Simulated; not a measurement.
# CdPd, a composed functional: a self-consistent calculation at fixed positions

Program: an electronic-structure code (development build), plane waves with its own PAW datasets. The cell matches entry 1524979 of the Crystallography Open Database, at 0.992 times its volume per atom.

## Input

Lengths are in Å, energies in eV and positions fractional. Keys for the starting density, mixing and convergence are left out.

```yaml
crystal:
  lattice:
    - [3.019386, 0.0, 0.0]
    - [0.0, 3.019386, 0.0]
    - [0.0, 0.0, 3.621149]
  atoms:
    - { symbol: Cd, position: [0.0, 0.0, 0.0] }
    - { symbol: Pd, position: [0.5, 0.5, 0.5] }
kpoints:
  mp_grid: { grid: [4, 4, 4], shift: [0, 0, 0] }
magnetization:
  spin_polarized: false
scf:
  occupations: { method: methfessel_paxton, width: 0.1616 }
hamiltonian:
  pseudopotentials: { kind: paw }
  xc:
    exchange: pbe
    correlation: pbe
    exx: { coeff: 0.11, omega: 0.244 }
basis:
  ecutwfc: 420
```

## Result

The hybrid ran on the mesh above. Its free energy and density were then corrected to a 6×6×5 mesh, by adding the change that a PBE run showed between the two meshes.

- Free energy: -15230.8490 eV per cell, -7615.4245 eV per atom (its zero depends on the PAW datasets)
- Valence electrons: 38
- k-points at the start of the run: 18
- Spin: not polarised

Electrons near each atom are the smooth valence density's integral over a sphere (radii in Å: Cd 1.40, Pd 1.40). The spheres may overlap, only waves up to 11 Å⁻¹ are summed, and the values aren't ionic charges.

| Atom | Electrons |
|---|---|
| Cd 1 | 18.93 |
| Pd 2 | 17.34 |

Long-wave Fourier components of the smooth valence density, as its integral over the cell times exp(-iG·r), in electrons:

| h k l | d, Å | Re | Im |
|---|---|---|---|
| 0 0 1 | 3.621 | 1.73 | 0.00 |
| 0 1 0 | 3.019 | 1.78 | 0.00 |
| 1 0 0 | 3.019 | 1.78 | 0.00 |
| 0 1 1 | 2.319 | 19.9 | 0.00 |
| 0 1 -1 | 2.319 | 19.9 | 0.00 |
| 1 0 1 | 2.319 | 19.9 | 0.00 |
| 1 0 -1 | 2.319 | 19.9 | 0.00 |
| 1 1 0 | 2.135 | 18.1 | 0.00 |
| 1 -1 0 | 2.135 | 18.1 | 0.00 |
| 1 1 1 | 1.839 | 1.80 | 0.00 |
| 1 1 -1 | 1.839 | 1.80 | 0.00 |
| 1 -1 1 | 1.839 | 1.80 | 0.00 |
| 1 -1 -1 | 1.839 | 1.80 | 0.00 |
| 0 0 2 | 1.811 | 14.4 | 0.00 |

This state isn't known to be the ground state.
